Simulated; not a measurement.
# ReBa2O6Ca, PBE: a self-consistent calculation at fixed positions

Program: an electronic-structure code (development build), plane waves with its own PAW datasets. The cell is strained, with displaced atoms. It was generated, and needn't be a real material.

## Input

Lengths are in Å, energies in eV and positions fractional. Keys for the starting density, mixing and convergence are left out.

```yaml
crystal:
  lattice:
    - [0.119703, 5.934675, -0.106772]
    - [6.011053, 0.119703, 0.110977]
    - [2.98656, 3.10302, -4.206186]
  atoms:
    - { symbol: Re, position: [0.982575, 0.003388, 0.003201] }
    - { symbol: Ba, position: [0.742031, 0.29102, 0.471086] }
    - { symbol: Ba, position: [0.243323, 0.765043, 0.479386] }
    - { symbol: O, position: [0.225693, 0.17466, 0.029637] }
    - { symbol: O, position: [0.2394, 0.737131, 0.962427] }
    - { symbol: O, position: [0.73594, 0.761994, 0.991562] }
    - { symbol: O, position: [0.803874, 0.242995, 0.996535] }
    - { symbol: O, position: [0.207117, 0.2772, 0.514348] }
    - { symbol: O, position: [0.785821, 0.784201, 0.445676] }
    - { symbol: Ca, position: [0.504866, 0.505442, 0.982267] }
kpoints:
  mp_grid: { grid: [4, 4, 4], shift: [0.0, 0.0, 0.5] }
magnetization:
  spin_polarized: false
scf:
  occupations: { method: fermi_dirac }
hamiltonian:
  pseudopotentials: { kind: paw }
  xc: pbe
basis:
  ecutwfc: 420
```

## Result

- Free energy: -27997.4324 eV per cell, -2799.7432 eV per atom (its zero depends on the PAW datasets)
- Energy extrapolated to zero smearing: -27997.3536 eV per cell
- Valence electrons: 81
- k-points at the start of the run: 32
- Spin: not polarised

Electrons near each atom are the smooth valence density's integral over a sphere (radii in Å: Re 1.40, Ba 1.40, O 0.95, Ca 1.40). The spheres may overlap, only waves up to 11 Å⁻¹ are summed, and the values aren't ionic charges.

| Atom | Electrons |
|---|---|
| Re 1 | 14.48 |
| Ba 2 | 7.36 |
| Ba 3 | 7.38 |
| O 4 | 5.70 |
| O 5 | 5.64 |
| O 6 | 5.63 |
| O 7 | 5.82 |
| O 8 | 5.64 |
| O 9 | 5.73 |
| Ca 10 | 8.96 |

Long-wave Fourier components of the smooth valence density, as the integral over the cell of the density times exp(-iG·r), in electrons:

| h k l | d, Å | Re | Im |
|---|---|---|---|
| 0 1 0 | 4.977 | 5.64 | 0.88 |
| 1 0 1 | 4.932 | 6.08 | 0.34 |
| 0 1 1 | 4.800 | 6.72 | -1.01 |
| 1 0 0 | 4.762 | 8.68 | 1.08 |
| 1 1 1 | 4.308 | 17.1 | -1.76 |
| 0 0 1 | 4.204 | 17.3 | -1.77 |
| 1 -1 0 | 4.134 | 17.0 | 2.45 |
| 1 -1 1 | 3.028 | 11.3 | 0.43 |
| 1 1 0 | 3.009 | 12.4 | -2.44 |
| 1 1 2 | 3.008 | 10.7 | 1.64 |
| 0 2 1 | 3.002 | 12.5 | -8.87 |
| 2 0 1 | 2.964 | 11.8 | 4.51 |
| 1 -1 -1 | 2.874 | 11.8 | 2.99 |
| 1 2 1 | 2.605 | -3.02 | -1.93 |

This state isn't known to be the ground state.
